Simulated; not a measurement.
# InHg, a composed functional: a self-consistent calculation at fixed positions

Program: an electronic-structure code (development build), plane waves with its own PAW datasets. The cell matches entry 2106113 of the Crystallography Open Database, at 1.036 times its volume per atom.

## Input

Lengths are in Å, energies in eV and positions fractional. Keys for the starting density, mixing and convergence are left out.

```yaml
crystal:
  lattice:
    - [1.80691913, 1.0432277, 4.44074153]
    - [-1.80691913, 1.0432277, 4.44074153]
    - [0.0, -2.08645539, 4.44074153]
  atoms:
    - { symbol: In, position: [0.5, 0.5, 0.5] }
    - { symbol: Hg, position: [0.0, 0.0, 0.0] }
kpoints:
  mp_grid: { grid: [6, 6, 6], shift: [0.5, 0.5, 0.5] }
magnetization:
  spin_polarized: false
scf:
  occupations: { method: fermi_dirac }
  lower_state_search: "off"
hamiltonian:
  pseudopotentials: { kind: paw }
  xc: { exchange: r2scan, correlation: pbesol }
basis:
  ecutwfc: 500
```

## Result

- Free energy: -19462.8218 eV per cell, -9731.4109 eV per atom (its zero depends on the PAW datasets)
- Energy extrapolated to zero smearing: -19462.8077 eV per cell
- Valence electrons: 33
- k-points at the start of the run: 28
- Spin: not polarised

Electrons near each atom are the smooth valence density's integral over a sphere (radii in Å: In 1.40, Hg 1.40). The spheres may overlap, only waves up to 11 Å⁻¹ are summed, and the values aren't ionic charges.

| Atom | Electrons |
|---|---|
| In 1 | 11.37 |
| Hg 2 | 18.61 |

Long-wave Fourier components of the smooth valence density, as its integral over the cell times exp(-iG·r), in electrons:

| h k l | d, Å | Re | Im |
|---|---|---|---|
| 1 1 1 | 4.441 | 6.10 | 0.00 |
| 0 0 1 | 3.047 | 5.05 | 0.00 |
| 0 1 0 | 3.047 | 5.05 | 0.00 |
| 1 0 0 | 3.047 | 5.05 | 0.00 |
| 0 1 1 | 2.833 | 19.1 | 0.00 |
| 1 0 1 | 2.833 | 19.1 | 0.00 |
| 1 1 0 | 2.833 | 19.1 | 0.00 |
| 1 1 2 | 2.281 | 15.0 | 0.00 |
| 1 2 1 | 2.281 | 15.0 | 0.00 |
| 2 1 1 | 2.281 | 15.0 | 0.00 |
| 2 2 2 | 2.220 | 14.5 | 0.00 |
| 1 2 2 | 2.029 | 3.06 | 0.00 |
| 2 1 2 | 2.029 | 3.06 | 0.00 |
| 2 2 1 | 2.029 | 3.06 | 0.00 |

This state isn't known to be the ground state.
